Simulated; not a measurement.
# Ca4H8, PBE: a self-consistent calculation at fixed positions

Program: an electronic-structure code (development build), plane waves with its own PAW datasets. The cell matches entry 4030809 of the Crystallography Open Database, at 0.982 times its volume per atom.

## Input

Lengths are in Å, energies in eV and positions fractional. Keys for the starting density, mixing and convergence are left out.

```yaml
crystal:
  lattice:
    - [5.959182, 0.0, 0.0]
    - [0.0, 3.576503, 0.0]
    - [0.0, 0.0, 6.765336]
  atoms:
    - { symbol: Ca, position: [0.2606, 0.25, 0.8906] }
    - { symbol: Ca, position: [0.2394, 0.75, 0.3906] }
    - { symbol: Ca, position: [0.7606, 0.25, 0.6094] }
    - { symbol: Ca, position: [0.7394, 0.75, 0.1094] }
    - { symbol: H, position: [0.63, 0.25, 0.96] }
    - { symbol: H, position: [0.87, 0.75, 0.46] }
    - { symbol: H, position: [0.13, 0.25, 0.54] }
    - { symbol: H, position: [0.37, 0.75, 0.04] }
    - { symbol: H, position: [0.98, 0.25, 0.16] }
    - { symbol: H, position: [0.52, 0.75, 0.66] }
    - { symbol: H, position: [0.48, 0.25, 0.34] }
    - { symbol: H, position: [0.02, 0.75, 0.84] }
kpoints:
  mp_grid: { grid: [3, 5, 3], shift: [0.0, 0.0, 0.5] }
magnetization:
  spin_polarized: false
scf:
  occupations: { method: fermi_dirac }
  lower_state_search: "off"
hamiltonian:
  pseudopotentials: { kind: paw }
  xc: pbe
basis:
  ecutwfc: 420
```

## Result

- Free energy: -7400.5269 eV per cell, -616.7106 eV per atom (its zero depends on the PAW datasets)
- Energy extrapolated to zero smearing: -7400.5269 eV per cell
- Valence electrons: 48
- k-points at the start of the run: 12
- Spin: not polarised

Electrons near each atom are the smooth valence density's integral over a sphere (radii in Å: Ca 1.40, H 0.66). The spheres may overlap, only waves up to 11 Å⁻¹ are summed, and the values aren't ionic charges.

| Atom | Electrons |
|---|---|
| Ca 1 | 8.49 |
| Ca 2 | 8.49 |
| Ca 3 | 8.49 |
| Ca 4 | 8.49 |
| H 5 | 0.69 |
| H 6 | 0.69 |
| H 7 | 0.69 |
| H 8 | 0.69 |
| H 9 | 0.64 |
| H 10 | 0.64 |
| H 11 | 0.64 |
| H 12 | 0.64 |

Long-wave Fourier components of the smooth valence density, as its integral over the cell times exp(-iG·r), in electrons:

| h k l | d, Å | Re | Im |
|---|---|---|---|
| 1 0 1 | 4.472 | -2.08 | 0.00 |
| 1 0 -1 | 4.472 | -2.08 | 0.00 |
| 0 0 2 | 3.383 | 6.58 | 0.00 |
| 0 1 1 | 3.162 | 12.9 | 0.00 |
| 0 1 -1 | 3.162 | -12.9 | 0.00 |
| 2 0 0 | 2.980 | -19.3 | 0.00 |
| 1 0 2 | 2.942 | 20.9 | 0.00 |
| 1 0 -2 | 2.942 | -20.9 | 0.00 |
| 1 1 1 | 2.793 | -13.9 | 0.00 |
| 1 1 -1 | 2.793 | -13.9 | 0.00 |
| 1 -1 1 | 2.793 | 13.9 | 0.00 |
| 1 -1 -1 | 2.793 | 13.9 | 0.00 |
| 2 0 1 | 2.727 | -0.29 | 0.00 |
| 2 0 -1 | 2.727 | 0.29 | 0.00 |

This state isn't known to be the ground state.
